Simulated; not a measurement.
# LiOs, RPBE: a self-consistent calculation at fixed positions

Program: an electronic-structure code (development build), plane waves with its own PAW datasets. The cell is a known structure type with other elements put in, at an estimated volume. It was generated, and needn't be a real material.

## Input

Lengths are in Å, energies in eV and positions fractional. Keys for the starting density, mixing and convergence are left out.

```yaml
crystal:
  lattice:
    - [0.0, 2.25118514, 2.25118514]
    - [2.25118514, 0.0, 2.25118514]
    - [2.25118514, 2.25118514, 0.0]
  atoms:
    - { symbol: Li, position: [0.0, 0.0, 0.0] }
    - { symbol: Os, position: [0.5, 0.5, 0.5] }
kpoints:
  mp_grid: { grid: [7, 7, 7], shift: [0.0, 0.0, 0.0] }
magnetization:
  spin_polarized: false
scf:
  occupations: { method: fermi_dirac, width: 0.0133 }
  lower_state_search: "off"
hamiltonian:
  pseudopotentials: { kind: paw }
  xc: rpbe
basis:
  ecutwfc: 420
```

## Result

- Free energy: -11600.2108 eV per cell, -5800.1054 eV per atom (its zero depends on the PAW datasets)
- Energy extrapolated to zero smearing: -11600.2101 eV per cell
- Valence electrons: 19
- k-points at the start of the run: 20
- Spin: not polarised

Electrons near each atom are the smooth valence density's integral over a sphere (radii in Å: Li 1.40, Os 1.40). The spheres may overlap, only waves up to 11 Å⁻¹ are summed, and the values aren't ionic charges.

| Atom | Electrons |
|---|---|
| Li 1 | 5.08 |
| Os 2 | 14.69 |

Long-wave Fourier components of the smooth valence density, as its integral over the cell times exp(-iG·r), in electrons:

| h k l | d, Å | Re | Im |
|---|---|---|---|
| 0 0 1 | 2.599 | -5.88 | 0.00 |
| 0 1 0 | 2.599 | -5.88 | 0.00 |
| 1 0 0 | 2.599 | -5.88 | 0.00 |
| 1 1 1 | 2.599 | -5.88 | 0.00 |
| 0 1 1 | 2.251 | 7.84 | 0.00 |
| 1 0 1 | 2.251 | 7.84 | 0.00 |
| 1 1 0 | 2.251 | 7.84 | 0.00 |
| 0 1 -1 | 1.592 | 4.34 | 0.00 |
| 1 0 -1 | 1.592 | 4.34 | 0.00 |
| 1 1 2 | 1.592 | 4.34 | 0.00 |
| 1 -1 0 | 1.592 | 4.34 | 0.00 |
| 1 2 1 | 1.592 | 4.34 | 0.00 |
| 2 1 1 | 1.592 | 4.34 | 0.00 |
| 0 1 2 | 1.357 | -0.78 | 0.00 |

This state isn't known to be the ground state.
